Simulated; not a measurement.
# N6Rb2, PBE: a self-consistent calculation at fixed positions

Program: an electronic-structure code (development build), plane waves with its own PAW datasets. The cell is disordered. It was generated, and needn't be a real material.

## Input

Lengths are in Å, energies in eV and positions fractional. Keys for the starting density, mixing and convergence are left out.

```yaml
crystal:
  lattice:
    - [5.892813, 1.980242, -1.040247]
    - [-0.721652, 5.178279, 0.637994]
    - [0.105595, 0.285547, 5.244787]
  atoms:
    - { symbol: "N", position: [0.539356, 0.537544, 0.034344] }
    - { symbol: "N", position: [0.778856, 0.437949, 0.83454] }
    - { symbol: Rb, position: [0.011894, 0.410323, 0.376268] }
    - { symbol: Rb, position: [0.553007, 0.988438, 0.31132] }
    - { symbol: "N", position: [0.159587, 0.21776, 0.929472] }
    - { symbol: "N", position: [0.299329, 0.948915, 0.75169] }
    - { symbol: "N", position: [0.510034, 0.446294, 0.580815] }
    - { symbol: "N", position: [0.21574, 0.621241, 0.923921] }
kpoints:
  mp_grid: { grid: [3, 4, 4], shift: [0.5, 0.0, 0.5] }
magnetization:
  spin_polarized: false
scf:
  occupations: { method: fermi_dirac }
  lower_state_search: "off"
hamiltonian:
  pseudopotentials: { kind: paw }
  xc: pbe
basis:
  ecutwfc: 420
```

## Result

- Free energy: -8818.6363 eV per cell, -1102.3295 eV per atom (its zero depends on the PAW datasets)
- Energy extrapolated to zero smearing: -8818.5242 eV per cell
- Valence electrons: 48
- k-points at the start of the run: 24
- Spin: not polarised

Electrons near each atom are the smooth valence density's integral over a sphere (radii in Å: N 1.02, Rb 1.40). The spheres may overlap, only waves up to 11 Å⁻¹ are summed, and the values aren't ionic charges.

| Atom | Electrons |
|---|---|
| N 1 | 4.20 |
| N 2 | 4.20 |
| Rb 3 | 7.48 |
| Rb 4 | 7.47 |
| N 5 | 4.22 |
| N 6 | 4.21 |
| N 7 | 4.18 |
| N 8 | 4.19 |

Long-wave Fourier components of the smooth valence density, as its integral over the cell times exp(-iG·r), in electrons:

| h k l | d, Å | Re | Im |
|---|---|---|---|
| 1 0 0 | 6.140 | -5.80 | -4.95 |
| 0 0 1 | 5.108 | 3.28 | 2.43 |
| 0 1 0 | 5.097 | -9.45 | -5.06 |
| 1 1 0 | 4.342 | -3.49 | -9.53 |
| 1 0 -1 | 4.280 | -4.40 | -4.97 |
| 0 1 1 | 4.025 | -3.15 | -0.94 |
| 1 0 1 | 3.649 | 5.59 | -3.22 |
| 1 -1 0 | 3.604 | -5.53 | 0.89 |
| 1 1 1 | 3.399 | 9.36 | 5.99 |
| 1 -1 -1 | 3.334 | -3.88 | -4.04 |
| 0 1 -1 | 3.299 | -2.16 | 4.42 |
| 1 1 -1 | 3.224 | -0.48 | -10.7 |
| 2 0 0 | 3.070 | 3.79 | -6.70 |
| 2 1 0 | 2.879 | -5.53 | -1.74 |

This state isn't known to be the ground state.
